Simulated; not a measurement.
# Pb4Ti4O12, r2SCAN: a self-consistent calculation at fixed positions

Program: an electronic-structure code (development build), plane waves with its own PAW datasets. The cell is disordered. It was generated, and needn't be a real material.

## Input

Lengths are in Å, energies in eV and positions fractional. Keys for the starting density, mixing and convergence are left out.

```yaml
crystal:
  lattice:
    - [6.617935, -0.006718, 0.081962]
    - [-0.524136, 5.771541, -0.091416]
    - [-0.563841, 0.99116, 6.607048]
  atoms:
    - { symbol: Pb, position: [0.947553, 0.964372, 0.473603] }
    - { symbol: Pb, position: [0.285458, 0.713842, 0.512365] }
    - { symbol: Pb, position: [0.692303, 0.613692, 0.663968] }
    - { symbol: Pb, position: [0.760747, 0.962805, 0.916199] }
    - { symbol: Ti, position: [0.363344, 0.261389, 0.73642] }
    - { symbol: Ti, position: [0.82845, 0.531114, 0.17324] }
    - { symbol: Ti, position: [0.558824, 0.021543, 0.265381] }
    - { symbol: Ti, position: [0.231062, 0.320665, 0.301339] }
    - { symbol: O, position: [0.562697, 0.386433, 0.430855] }
    - { symbol: O, position: [0.504544, 0.918419, 0.692004] }
    - { symbol: O, position: [0.006426, 0.175107, 0.740254] }
    - { symbol: O, position: [0.142213, 0.162075, 0.998188] }
    - { symbol: O, position: [0.529395, 0.516804, 0.954684] }
    - { symbol: O, position: [0.078365, 0.893741, 0.840154] }
    - { symbol: O, position: [0.350257, 0.648015, 0.073357] }
    - { symbol: O, position: [0.116012, 0.492478, 0.986369] }
    - { symbol: O, position: [0.803563, 0.29925, 0.494133] }
    - { symbol: O, position: [0.043221, 0.420513, 0.562803] }
    - { symbol: O, position: [0.933796, 0.156624, 0.149301] }
    - { symbol: O, position: [0.030028, 0.619484, 0.751318] }
kpoints:
  mp_grid: { grid: [3, 3, 3], shift: [0.0, 0.5, 0.5] }
magnetization:
  spin_polarized: false
scf:
  occupations: { method: fermi_dirac, width: 0.1284 }
  lower_state_search: "off"
hamiltonian:
  pseudopotentials: { kind: paw }
  xc: r2scan
basis:
  ecutwfc: 500
```

## Result

- Free energy: -64484.5158 eV per cell, -3224.2258 eV per atom (its zero depends on the PAW datasets)
- Energy extrapolated to zero smearing: -64484.1271 eV per cell
- Valence electrons: 176
- k-points at the start of the run: 14
- Spin: not polarised

Electrons near each atom are the smooth valence density's integral over a sphere (radii in Å: Pb 1.40, Ti 1.40, O 0.95). The spheres may overlap, only waves up to 11 Å⁻¹ are summed, and the values aren't ionic charges.

| Atom | Electrons |
|---|---|
| Pb 1 | 12.35 |
| Pb 2 | 12.31 |
| Pb 3 | 12.34 |
| Pb 4 | 12.26 |
| Ti 5 | 10.56 |
| Ti 6 | 10.49 |
| Ti 7 | 10.56 |
| Ti 8 | 10.78 |
| O 9 | 5.60 |
| O 10 | 5.70 |
| O 11 | 5.61 |
| O 12 | 5.47 |
| O 13 | 5.52 |
| O 14 | 5.51 |
| O 15 | 5.38 |
| O 16 | 5.44 |
| O 17 | 5.59 |
| O 18 | 5.62 |
| O 19 | 5.64 |
| O 20 | 5.57 |

Long-wave Fourier components of the smooth valence density, as the integral over the cell of the density times exp(-iG·r), in electrons:

| h k l | d, Å | Re | Im |
|---|---|---|---|
| 0 0 1 | 6.627 | -10.1 | 11.8 |
| 1 0 0 | 6.579 | 11.2 | 2.70 |
| 0 1 0 | 5.720 | -5.17 | -5.80 |
| 1 0 -1 | 4.816 | 1.36 | -0.72 |
| 0 1 1 | 4.648 | -9.81 | 1.19 |
| 1 0 1 | 4.535 | 3.92 | 4.24 |
| 1 -1 0 | 4.505 | 11.7 | 16.1 |
| 1 1 0 | 4.150 | -2.75 | 1.67 |
| 0 1 -1 | 4.070 | 14.2 | -2.26 |
| 1 -1 -1 | 4.008 | 2.18 | -3.78 |
| 1 1 1 | 3.615 | -8.93 | 2.32 |
| 1 -1 1 | 3.495 | 13.4 | 18.1 |
| 1 1 -1 | 3.428 | -7.54 | 1.84 |
| 0 0 2 | 3.314 | 1.09 | -3.73 |

This state isn't known to be the ground state.
